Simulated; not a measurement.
# CoSe, LDA +U: a self-consistent calculation at fixed positions

Program: an electronic-structure code (development build), plane waves with its own PAW datasets. The cell is a known structure type with other elements put in, at an estimated volume. It was generated, and needn't be a real material.

## Input

Lengths are in Å, energies in eV and positions fractional. Keys for the starting density, mixing and convergence are left out.

```yaml
crystal:
  lattice:
    - [0.0, 2.654443, 2.654443]
    - [2.654443, 0.0, 2.654443]
    - [2.654443, 2.654443, 0.0]
  atoms:
    - { symbol: Co, position: [0.0, 0.0, 0.0] }
    - { symbol: Se, position: [0.25, 0.25, 0.25] }
kpoints:
  mp_grid: { grid: [6, 6, 6], shift: [0.0, 0.0, 0.0] }
magnetization:
  spin_polarized: false
scf:
  occupations: { method: fermi_dirac, width: 0.0116 }
  lower_state_search: "off"
hamiltonian:
  pseudopotentials: { kind: paw }
  xc: lda
  hubbard:
    projectors: all-electron-ortho-atomic
    sites: [{ species: Co, l: d, u_eff: 4.72 }]
basis:
  ecutwfc: 420
```

## Result

- Free energy: -10442.5534 eV per cell, -5221.2767 eV per atom (its zero depends on the PAW datasets)
- Energy extrapolated to zero smearing: -10442.5529 eV per cell
- Valence electrons: 33
- k-points at the start of the run: 16
- Spin: not polarised

Electrons near each atom are the smooth valence density's integral over a sphere (radii in Å: Co 1.39, Se 1.40). The spheres may overlap, only waves up to 11 Å⁻¹ are summed, and the values aren't ionic charges.

| Atom | Electrons |
|---|---|
| Co 1 | 16.97 |
| Se 2 | 15.23 |

Eigenvalues of the Hubbard occupation matrices (for one spin):

- Co 1 3d: 0.72 0.72 0.72 0.93 0.93

Long-wave Fourier components of the smooth valence density, as the integral over the cell of the density times exp(-iG·r), in electrons:

| h k l | d, Å | Re | Im |
|---|---|---|---|
| 0 0 1 | 3.065 | 12.8 | -11.0 |
| 0 1 0 | 3.065 | 12.8 | -11.0 |
| 1 0 0 | 3.065 | 12.8 | -11.0 |
| 1 1 1 | 3.065 | 12.8 | 11.0 |
| 0 1 1 | 2.654 | 1.87 | 0.00 |
| 1 0 1 | 2.654 | 1.87 | 0.00 |
| 1 1 0 | 2.654 | 1.87 | 0.00 |
| 0 1 -1 | 1.877 | 16.4 | 0.00 |
| 1 0 -1 | 1.877 | 16.4 | 0.00 |
| 1 1 2 | 1.877 | 16.4 | 0.00 |
| 1 2 1 | 1.877 | 16.4 | 0.00 |
| 1 -1 0 | 1.877 | 16.4 | 0.00 |
| 2 1 1 | 1.877 | 16.4 | 0.00 |
| 0 1 2 | 1.601 | 7.67 | 6.06 |

This state isn't known to be the ground state. Spin polarisation was switched off, and a magnetic state may lie much lower.
